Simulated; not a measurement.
# Pt4As4, a composed functional: a self-consistent calculation at fixed positions

Program: an electronic-structure code (development build), plane waves with its own PAW datasets. The cell is a known structure type with other elements put in, then strained and with its atoms displaced. It was generated, and needn't be a real material.

## Input

Lengths are in Å, energies in eV and positions fractional. Keys for the starting density, mixing and convergence are left out.

```yaml
crystal:
  lattice:
    - [3.68439, -0.02371, -0.051374]
    - [-1.862728, 3.2288, 0.027254]
    - [-0.17183, 0.006055, 11.688164]
  atoms:
    - { symbol: Pt, position: [0.404518, 0.708199, 0.135569] }
    - { symbol: Pt, position: [0.636639, 0.362685, 0.644869] }
    - { symbol: Pt, position: [0.414838, 0.722522, 0.377035] }
    - { symbol: Pt, position: [0.658164, 0.302639, 0.870102] }
    - { symbol: As, position: [0.00992, 0.008914, 0.986803] }
    - { symbol: As, position: [0.957698, 0.980784, 0.493893] }
    - { symbol: As, position: [0.667713, 0.302806, 0.248419] }
    - { symbol: As, position: [0.331787, 0.637266, 0.743637] }
kpoints:
  mp_grid: { grid: [4, 4, 1], shift: [0, 0, 0] }
magnetization:
  spin_polarized: false
scf:
  occupations: { method: cold, width: 0.1054 }
hamiltonian:
  pseudopotentials: { kind: paw }
  xc: { preset: r2scan0, exx: 0.101 }
basis:
  ecutwfc: 500
```

## Result

The hybrid ran on the mesh above. Its free energy and density were then corrected to a 6×6×2 mesh, by adding the change that an r2SCAN run showed between the two meshes.

- Free energy: -69598.0600 eV per cell, -8699.7575 eV per atom (its zero depends on the PAW datasets)
- Valence electrons: 132
- k-points at the start of the run: 10
- Spin: not polarised

Electrons near each atom are the smooth valence density's integral over a sphere (radii in Å: Pt 1.40, As 1.40). The spheres may overlap, only waves up to 11 Å⁻¹ are summed, and the values aren't ionic charges.

| Atom | Electrons |
|---|---|
| Pt 1 | 17.15 |
| Pt 2 | 17.32 |
| Pt 3 | 17.36 |
| Pt 4 | 17.27 |
| As 5 | 14.20 |
| As 6 | 14.40 |
| As 7 | 14.41 |
| As 8 | 14.57 |

Long-wave Fourier components of the smooth valence density, as its integral over the cell times exp(-iG·r), in electrons:

| h k l | d, Å | Re | Im |
|---|---|---|---|
| 0 0 1 | 11.685 | -0.23 | 1.80 |
| 0 0 2 | 5.842 | -6.56 | 2.47 |
| 0 0 3 | 3.895 | 0.64 | -1.69 |
| 0 1 0 | 3.217 | -5.59 | 1.64 |
| 1 -1 0 | 3.214 | -6.43 | 4.58 |
| 1 0 0 | 3.179 | -22.9 | 8.11 |
| 1 -1 -1 | 3.119 | -16.6 | -4.77 |
| 0 1 1 | 3.102 | 14.7 | -12.9 |
| 0 1 -1 | 3.101 | -11.3 | 2.73 |
| 1 0 -1 | 3.086 | 5.87 | -5.65 |
| 1 -1 1 | 3.079 | 10.0 | 1.12 |
| 1 0 1 | 3.049 | -2.59 | 2.25 |
| 0 0 4 | 2.921 | -2.22 | 13.9 |
| 1 -1 -2 | 2.847 | 31.1 | 3.98 |

This state isn't known to be the ground state.
